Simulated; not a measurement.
# F6LiNa, PBE: a self-consistent calculation at fixed positions

Program: an electronic-structure code (development build), plane waves with its own PAW datasets. The cell is a known structure type with other elements put in, at an estimated volume. It was generated, and needn't be a real material.

## Input

Lengths are in Å, energies in eV and positions fractional. Keys for the starting density, mixing and convergence are left out.

```yaml
crystal:
  lattice:
    - [0.0, 4.089072, 4.089072]
    - [4.089072, 0.0, 4.089072]
    - [4.089072, 4.089072, 0.0]
  atoms:
    - { symbol: F, position: [0.788, 0.212, 0.212] }
    - { symbol: F, position: [0.212, 0.788, 0.212] }
    - { symbol: F, position: [0.212, 0.788, 0.788] }
    - { symbol: F, position: [0.788, 0.212, 0.788] }
    - { symbol: F, position: [0.212, 0.212, 0.788] }
    - { symbol: F, position: [0.788, 0.788, 0.212] }
    - { symbol: Li, position: [0.0, 0.0, 0.0] }
    - { symbol: Na, position: [0.5, 0.5, 0.5] }
kpoints:
  mp_grid: { grid: [4, 4, 4], shift: [0.0, 0.0, 0.0] }
magnetization:
  spin_polarized: false
scf:
  occupations: { method: fermi_dirac, width: 0.0949 }
  lower_state_search: "off"
hamiltonian:
  pseudopotentials: { kind: paw }
  xc: pbe
basis:
  ecutwfc: 420
```

## Result

- Free energy: -6531.7703 eV per cell, -816.4713 eV per atom (its zero depends on the PAW datasets)
- Energy extrapolated to zero smearing: -6531.4924 eV per cell
- Valence electrons: 54
- k-points at the start of the run: 8
- Spin: not polarised

Electrons near each atom are the smooth valence density's integral over a sphere (radii in Å: F 0.96, Li 1.40, Na 1.40). The spheres may overlap, only waves up to 11 Å⁻¹ are summed, and the values aren't ionic charges.

| Atom | Electrons |
|---|---|
| F 1 | 6.44 |
| F 2 | 6.44 |
| F 3 | 6.44 |
| F 4 | 6.44 |
| F 5 | 6.44 |
| F 6 | 6.44 |
| Li 7 | 7.14 |
| Na 8 | 8.30 |

Long-wave Fourier components of the smooth valence density, as its integral over the cell times exp(-iG·r), in electrons:

| h k l | d, Å | Re | Im |
|---|---|---|---|
| 0 0 1 | 4.722 | 3.63 | 0.00 |
| 0 1 0 | 4.722 | 3.63 | 0.00 |
| 1 0 0 | 4.722 | 3.63 | 0.00 |
| 1 1 1 | 4.722 | 3.63 | 0.00 |
| 0 1 1 | 4.089 | 23.1 | 0.00 |
| 1 0 1 | 4.089 | 23.1 | 0.00 |
| 1 1 0 | 4.089 | 23.1 | 0.00 |
| 0 1 -1 | 2.891 | 0.32 | 0.00 |
| 1 0 -1 | 2.891 | 0.32 | 0.00 |
| 1 1 2 | 2.891 | 0.32 | 0.00 |
| 1 2 1 | 2.891 | 0.32 | 0.00 |
| 1 -1 0 | 2.891 | 0.32 | 0.00 |
| 2 1 1 | 2.891 | 0.32 | 0.00 |
| 0 1 2 | 2.466 | -6.08 | 0.00 |

This state isn't known to be the ground state.
